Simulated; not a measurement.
# Bi2Hf6, PBE: a self-consistent calculation at fixed positions

Program: an electronic-structure code (development build), plane waves with its own PAW datasets. The cell is disordered. It was generated, and needn't be a real material.

## Input

Lengths are in Å, energies in eV and positions fractional. Keys for the starting density, mixing and convergence are left out.

```yaml
crystal:
  lattice:
    - [6.295609, -0.979871, -1.662657]
    - [-0.42603, 5.541177, -0.725423]
    - [-0.034819, 0.311141, 7.047733]
  atoms:
    - { symbol: Bi, position: [0.541615, 0.88891, 0.256359] }
    - { symbol: Bi, position: [0.251938, 0.418515, 0.095299] }
    - { symbol: Hf, position: [0.969589, 0.203608, 0.341725] }
    - { symbol: Hf, position: [0.813111, 0.020518, 0.821661] }
    - { symbol: Hf, position: [0.706861, 0.511351, 0.044599] }
    - { symbol: Hf, position: [0.170271, 0.759336, 0.404507] }
    - { symbol: Hf, position: [0.961712, 0.54185, 0.720247] }
    - { symbol: Hf, position: [0.342239, 0.01856, 0.848738] }
kpoints:
  mp_grid: { grid: [3, 4, 3], shift: [0.5, 0.0, 0.0] }
magnetization:
  spin_polarized: false
scf:
  occupations: { method: cold, width: 0.0143 }
  lower_state_search: "off"
hamiltonian:
  pseudopotentials: { kind: paw }
  xc: pbe
basis:
  ecutwfc: 420
```

## Result

- Free energy: -119114.8585 eV per cell, -14889.3573 eV per atom (its zero depends on the PAW datasets)
- Energy extrapolated to zero smearing: -119114.8584 eV per cell
- Valence electrons: 186
- k-points at the start of the run: 19
- Spin: not polarised

Electrons near each atom are the smooth valence density's integral over a sphere (radii in Å: Bi 1.40, Hf 1.40). The spheres may overlap, only waves up to 11 Å⁻¹ are summed, and the values aren't ionic charges.

| Atom | Electrons |
|---|---|
| Bi 1 | 13.04 |
| Bi 2 | 13.05 |
| Hf 3 | 23.87 |
| Hf 4 | 23.75 |
| Hf 5 | 23.79 |
| Hf 6 | 23.89 |
| Hf 7 | 23.86 |
| Hf 8 | 23.82 |

Long-wave Fourier components of the smooth valence density, as its integral over the cell times exp(-iG·r), in electrons:

| h k l | d, Å | Re | Im |
|---|---|---|---|
| 0 0 1 | 6.736 | 20.1 | 3.81 |
| 1 0 0 | 6.199 | 34.3 | 4.57 |
| 0 1 0 | 5.450 | 6.99 | 4.65 |
| 1 0 -1 | 5.393 | -20.0 | 14.0 |
| 1 -1 0 | 4.623 | -32.4 | -0.42 |
| 0 1 -1 | 4.566 | -6.10 | -26.4 |
| 1 0 1 | 4.025 | -42.7 | 27.0 |
| 1 -1 -1 | 3.988 | -1.17 | -2.90 |
| 0 1 1 | 3.970 | -8.68 | -0.14 |
| 1 1 0 | 3.711 | -4.89 | -21.3 |
| 1 1 -1 | 3.696 | -0.81 | 17.5 |
| 1 -1 1 | 3.658 | 47.5 | -23.8 |
| 1 0 -2 | 3.394 | -33.7 | -24.1 |
| 0 0 2 | 3.368 | -25.6 | 42.3 |

This state isn't known to be the ground state.
